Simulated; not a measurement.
# BaYb2NiO5, a composed functional: a self-consistent calculation at fixed positions

Program: an electronic-structure code (development build), plane waves with its own PAW datasets. The cell is strained, with displaced atoms. It was generated, and needn't be a real material.

## Input

Lengths are in Å, energies in eV and positions fractional. Keys for the starting density, mixing and convergence are left out.

```yaml
crystal:
  lattice:
    - [-0.086961, 5.739736, 0.020243]
    - [3.796719, -0.057065, 0.037445]
    - [1.799683, 2.821754, -5.542083]
  atoms:
    - { symbol: Ba, position: [0.499936, 0.433693, 0.998553] }
    - { symbol: Yb, position: [0.183302, 0.614864, 0.611297] }
    - { symbol: Yb, position: [0.794396, 0.315311, 0.411536] }
    - { symbol: Ni, position: [0.009383, 0.96716, 0.987308] }
    - { symbol: O, position: [0.360925, 0.152688, 0.732278] }
    - { symbol: O, position: [0.918778, 0.179808, 0.687237] }
    - { symbol: O, position: [0.645284, 0.867637, 0.286772] }
    - { symbol: O, position: [0.113112, 0.862243, 0.308638] }
    - { symbol: O, position: [0.963206, 0.483576, 0.034626] }
kpoints:
  mp_grid: { grid: [4, 5, 3], shift: [0.5, 0.0, 0.5] }
magnetization:
  spin_polarized: false
scf:
  occupations: { method: fermi_dirac }
  lower_state_search: "off"
hamiltonian:
  pseudopotentials: { kind: paw }
  xc:
    exchange: { pbe: { weight: 1.0, kappa: 1.266, mu: 0.1687 } }
    correlation: pbe
basis:
  ecutwfc: 420
```

## Result

- Free energy: -42016.2960 eV per cell, -4668.4773 eV per atom (its zero depends on the PAW datasets)
- Energy extrapolated to zero smearing: -42016.0645 eV per cell
- Valence electrons: 106
- k-points at the start of the run: 30
- Spin: not polarised

Electrons near each atom are the smooth valence density's integral over a sphere (radii in Å: Ba 1.40, Yb 1.40, Ni 1.38, O 0.95). The spheres may overlap, only waves up to 11 Å⁻¹ are summed, and the values aren't ionic charges.

| Atom | Electrons |
|---|---|
| Ba 1 | 7.41 |
| Yb 2 | 22.42 |
| Yb 3 | 22.29 |
| Ni 4 | 18.28 |
| O 5 | 5.68 |
| O 6 | 5.73 |
| O 7 | 5.61 |
| O 8 | 5.62 |
| O 9 | 5.78 |

Long-wave Fourier components of the smooth valence density, as its integral over the cell times exp(-iG·r), in electrons:

| h k l | d, Å | Re | Im |
|---|---|---|---|
| 0 0 1 | 5.570 | -11.2 | 2.59 |
| 1 0 0 | 5.117 | 30.9 | 0.51 |
| 1 0 1 | 5.085 | 26.6 | 0.38 |
| 0 1 0 | 3.614 | -4.06 | -5.16 |
| 0 1 1 | 3.571 | 17.2 | 1.24 |
| 1 -1 0 | 3.210 | -18.5 | -0.88 |
| 1 0 -1 | 3.128 | -17.6 | -4.31 |
| 1 1 1 | 3.122 | -17.2 | -2.96 |
| 1 0 2 | 3.107 | -10.7 | 2.05 |
| 2 0 1 | 2.869 | 35.5 | 5.21 |
| 1 -1 1 | 2.797 | 30.2 | -7.93 |
| 0 0 2 | 2.785 | 15.0 | -0.27 |
| 1 -1 -1 | 2.766 | 39.7 | -10.1 |
| 1 1 0 | 2.748 | 27.3 | 5.47 |

This state isn't known to be the ground state.
